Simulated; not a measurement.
# TbAg2, PBE: a self-consistent calculation at fixed positions

Program: an electronic-structure code (development build), plane waves with its own PAW datasets. The cell is a known structure type with other elements put in, then strained and with its atoms displaced. It was generated, and needn't be a real material.

## Input

Lengths are in Å, energies in eV and positions fractional. Keys for the starting density, mixing and convergence are left out.

```yaml
crystal:
  lattice:
    - [2.361612, 4.097491, 0.004527]
    - [-2.37517, 4.105319, 0.005645]
    - [-0.000787, 0.004131, 3.331882]
  atoms:
    - { symbol: Tb, position: [0.027512, 0.966457, 0.009532] }
    - { symbol: Ag, position: [0.299086, 0.346634, 0.474465] }
    - { symbol: Ag, position: [0.688834, 0.642044, 0.492253] }
kpoints:
  mp_grid: { grid: [5, 5, 5], shift: [0.0, 0.0, 0.0] }
magnetization:
  spin_polarized: true
scf:
  occupations: { method: tetrahedron }
hamiltonian:
  pseudopotentials: { kind: paw }
  xc: pbe
basis:
  ecutwfc: 420
```

## Result

- Free energy: -25125.3633 eV per cell, -8375.1211 eV per atom (its zero depends on the PAW datasets)
- Valence electrons: 57
- k-points at the start of the run: 63
- Spin: collinear
- Total spin moment of the cell: about 6.0 μB

Electrons near each atom are the smooth valence density's integral over a sphere (radii in Å: Tb 1.40, Ag 1.40). The spheres may overlap, only waves up to 11 Å⁻¹ are summed, and the values aren't ionic charges. The spin moments are the program's own, from other spheres that don't overlap.

| Atom | Electrons | Spin moment, μB |
|---|---|---|
| Tb 1 | 16.75 | 5.82 |
| Ag 2 | 18.21 | 0.00 |
| Ag 3 | 18.20 | 0.00 |

Long-wave Fourier components of the smooth valence density, as its integral over the cell times exp(-iG·r), in electrons:

| h k l | d, Å | Re | Im |
|---|---|---|---|
| 0 1 0 | 4.108 | -4.37 | 2.31 |
| 1 1 0 | 4.101 | -2.52 | -0.69 |
| 1 0 0 | 4.096 | 3.59 | -2.81 |
| 0 0 1 | 3.332 | -14.6 | -3.58 |
| 0 1 1 | 2.590 | 22.3 | 3.24 |
| 1 1 1 | 2.589 | 23.2 | 2.13 |
| 1 0 1 | 2.586 | 16.2 | -1.43 |
| 0 1 -1 | 2.586 | 24.1 | 1.71 |
| 1 0 -1 | 2.584 | 18.8 | -1.71 |
| 1 1 -1 | 2.583 | 21.3 | 0.65 |
| 1 2 0 | 2.371 | 29.3 | 4.52 |
| 1 -1 0 | 2.368 | 28.1 | -3.45 |
| 2 1 0 | 2.365 | 28.9 | 0.94 |
| 0 2 0 | 2.054 | 2.39 | 2.91 |

This state isn't known to be the ground state. An open f shell has many self-consistent states, and a run often ends in a higher one.
